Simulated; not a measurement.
# Pt2Sc, a composed functional: a self-consistent calculation at fixed positions

Program: an electronic-structure code (development build), plane waves with its own PAW datasets. The cell is a known structure type with other elements put in, then strained and with its atoms displaced. It was generated, and needn't be a real material.

## Input

Lengths are in Å, energies in eV and positions fractional. Keys for the starting density, mixing and convergence are left out.

```yaml
crystal:
  lattice:
    - [-0.011004, 0.005527, 3.96798]
    - [2.790293, -0.0068, -0.007726]
    - [1.390447, 4.194829, -1.982031]
  atoms:
    - { symbol: Pt, position: [0.348061, 0.710269, 0.690416] }
    - { symbol: Pt, position: [0.655851, 0.305118, 0.280865] }
    - { symbol: Sc, position: [0.981855, 0.045582, 0.922611] }
kpoints:
  mp_grid: { grid: [5, 7, 4], shift: [0.5, 0.5, 0.0] }
magnetization:
  spin_polarized: false
scf:
  occupations: { method: gaussian, width: 0.0588 }
  lower_state_search: "off"
hamiltonian:
  pseudopotentials: { kind: paw }
  xc: { exchange: rpbe, correlation: lyp }
basis:
  ecutwfc: 420
```

## Result

- Free energy: -27187.5857 eV per cell, -9062.5286 eV per atom (its zero depends on the PAW datasets)
- Energy extrapolated to zero smearing: -27187.5840 eV per cell
- Valence electrons: 47
- k-points at the start of the run: 71
- Spin: not polarised

Electrons near each atom are the smooth valence density's integral over a sphere (radii in Å: Pt 1.40, Sc 1.40). The spheres may overlap, only waves up to 11 Å⁻¹ are summed, and the values aren't ionic charges.

| Atom | Electrons |
|---|---|
| Pt 1 | 17.34 |
| Pt 2 | 17.22 |
| Sc 3 | 10.13 |

Long-wave Fourier components of the smooth valence density, as its integral over the cell times exp(-iG·r), in electrons:

| h k l | d, Å | Re | Im |
|---|---|---|---|
| 0 0 1 | 4.201 | -0.56 | 3.06 |
| 1 0 0 | 3.592 | -7.03 | 1.02 |
| 1 0 -1 | 3.584 | -8.99 | -1.06 |
| 0 1 0 | 2.652 | -0.15 | -1.35 |
| 0 1 1 | 2.644 | -10.4 | 0.48 |
| 1 0 1 | 2.291 | 19.0 | 3.90 |
| 1 -1 -1 | 2.288 | 19.5 | -1.20 |
| 1 0 -2 | 2.285 | 17.4 | -6.41 |
| 1 1 0 | 2.276 | 19.7 | -1.74 |
| 0 0 2 | 2.100 | -9.11 | 1.56 |
| 1 -1 0 | 2.014 | -4.19 | 1.35 |
| 1 -1 -2 | 2.005 | 4.76 | -2.41 |
| 1 1 -1 | 2.003 | -3.77 | -1.47 |
| 1 1 1 | 2.000 | 4.18 | 1.28 |

This state isn't known to be the ground state.
